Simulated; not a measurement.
# P2Zn2K2, r2SCAN: a self-consistent calculation at fixed positions

Program: an electronic-structure code (development build), plane waves with its own PAW datasets. The cell is strained, with displaced atoms. It was generated, and needn't be a real material.

## Input

Lengths are in Å, energies in eV and positions fractional. Keys for the starting density, mixing and convergence are left out.

```yaml
crystal:
  lattice:
    - [1.997877, 3.481731, -0.054975]
    - [-2.041713, 3.50704, -0.054586]
    - [-0.000965, -0.156824, 9.963384]
  atoms:
    - { symbol: P, position: [0.348125, 0.260222, 0.218398] }
    - { symbol: P, position: [0.637293, 0.636594, 0.740649] }
    - { symbol: Zn, position: [0.40604, 0.284387, 0.732488] }
    - { symbol: Zn, position: [0.691758, 0.572677, 0.233048] }
    - { symbol: K, position: [0.038564, 0.935307, 0.975357] }
    - { symbol: K, position: [0.884889, 0.057962, 0.494575] }
kpoints:
  mp_grid: { grid: [5, 5, 2], shift: [0.0, 0.5, 0.5] }
magnetization:
  spin_polarized: false
scf:
  occupations: { method: fermi_dirac }
  lower_state_search: "off"
hamiltonian:
  pseudopotentials: { kind: paw }
  xc: r2scan
basis:
  ecutwfc: 500
```

## Result

- Free energy: -11257.2947 eV per cell, -1876.2158 eV per atom (its zero depends on the PAW datasets)
- Energy extrapolated to zero smearing: -11257.2946 eV per cell
- Valence electrons: 52
- k-points at the start of the run: 25
- Spin: not polarised

Electrons near each atom are the smooth valence density's integral over a sphere (radii in Å: P 1.39, Zn 1.40, K 1.40). The spheres may overlap, only waves up to 11 Å⁻¹ are summed, and the values aren't ionic charges.

| Atom | Electrons |
|---|---|
| P 1 | 4.60 |
| P 2 | 4.79 |
| Zn 3 | 11.61 |
| Zn 4 | 11.47 |
| K 5 | 7.87 |
| K 6 | 7.86 |

Long-wave Fourier components of the smooth valence density, as the integral over the cell of the density times exp(-iG·r), in electrons:

| h k l | d, Å | Re | Im |
|---|---|---|---|
| 0 0 1 | 9.960 | 0.54 | 1.05 |
| 0 0 2 | 4.980 | -13.6 | -3.69 |
| 0 1 0 | 3.516 | -1.29 | -5.22 |
| 1 1 0 | 3.493 | 4.59 | 1.42 |
| 1 0 0 | 3.478 | -3.96 | 5.67 |
| 0 1 -1 | 3.332 | -8.84 | -0.33 |
| 1 1 -1 | 3.329 | 13.5 | -2.13 |
| 0 0 3 | 3.320 | -1.23 | 1.59 |
| 1 0 -1 | 3.300 | -8.46 | -0.32 |
| 0 1 1 | 3.300 | 7.44 | 10.2 |
| 1 0 1 | 3.267 | 11.4 | -7.56 |
| 1 1 1 | 3.264 | -13.2 | -2.84 |
| 1 1 -2 | 2.903 | 14.5 | 0.59 |
| 0 1 -2 | 2.893 | 21.0 | 0.86 |

This state isn't known to be the ground state.
